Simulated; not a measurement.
# Ag4Ca2, a composed functional: a self-consistent calculation at fixed positions

Program: an electronic-structure code (development build), plane waves with its own PAW datasets. The cell matches entry 2310070 of the Crystallography Open Database, at 0.996 times its volume per atom.

## Input

Lengths are in Å, energies in eV and positions fractional. Keys for the starting density, mixing and convergence are left out.

```yaml
crystal:
  lattice:
    - [-3.62553134, 2.33711937, 4.06498968]
    - [3.62553134, -2.33711937, 4.06498968]
    - [3.62553134, 2.33711937, -4.06498968]
  atoms:
    - { symbol: Ag, position: [0.33, 0.28, 0.45] }
    - { symbol: Ag, position: [0.33, 0.88, 0.05] }
    - { symbol: Ag, position: [0.67, 0.12, 0.95] }
    - { symbol: Ag, position: [0.67, 0.72, 0.55] }
    - { symbol: Ca, position: [0.895, 0.645, 0.25] }
    - { symbol: Ca, position: [0.105, 0.355, 0.75] }
kpoints:
  mp_grid: { grid: [5, 4, 5], shift: [0.5, 0.0, 0.0] }
magnetization:
  spin_polarized: false
scf:
  occupations: { method: methfessel_paxton, width: 0.0282 }
  lower_state_search: "off"
hamiltonian:
  pseudopotentials: { kind: paw }
  xc: { exchange: { pbe: 0.18, rpbe: 0.82 }, correlation: pbe }
basis:
  ecutwfc: 420
```

## Result

- Free energy: -34029.8977 eV per cell, -5671.6496 eV per atom (its zero depends on the PAW datasets)
- Energy extrapolated to zero smearing: -34029.8977 eV per cell
- Valence electrons: 96
- k-points at the start of the run: 51
- Spin: not polarised

Electrons near each atom are the smooth valence density's integral over a sphere (radii in Å: Ag 1.40, Ca 1.40). The spheres may overlap, only waves up to 11 Å⁻¹ are summed, and the values aren't ionic charges.

| Atom | Electrons |
|---|---|
| Ag 1 | 18.13 |
| Ag 2 | 18.13 |
| Ag 3 | 18.13 |
| Ag 4 | 18.13 |
| Ca 5 | 8.46 |
| Ca 6 | 8.46 |

Long-wave Fourier components of the smooth valence density, as its integral over the cell times exp(-iG·r), in electrons:

| h k l | d, Å | Re | Im |
|---|---|---|---|
| 0 1 0 | 5.411 | 8.18 | 0.00 |
| 1 0 -1 | 5.411 | 8.18 | 0.00 |
| 1 1 -1 | 4.065 | 28.9 | 0.00 |
| 0 1 -1 | 4.052 | 18.1 | 0.00 |
| 1 0 0 | 4.052 | -18.1 | 0.00 |
| 1 -1 -1 | 3.626 | -33.3 | 0.00 |
| 1 1 0 | 2.825 | -22.7 | 0.00 |
| 1 1 -2 | 2.825 | 22.7 | 0.00 |
| 2 0 -1 | 2.825 | -22.7 | 0.00 |
| 0 2 -1 | 2.825 | 22.7 | 0.00 |
| 0 2 0 | 2.706 | -22.8 | 0.00 |
| 2 0 -2 | 2.706 | -22.8 | 0.00 |
| 0 1 1 | 2.702 | 26.2 | 0.00 |
| 1 0 -2 | 2.702 | -26.2 | 0.00 |

This state isn't known to be the ground state.
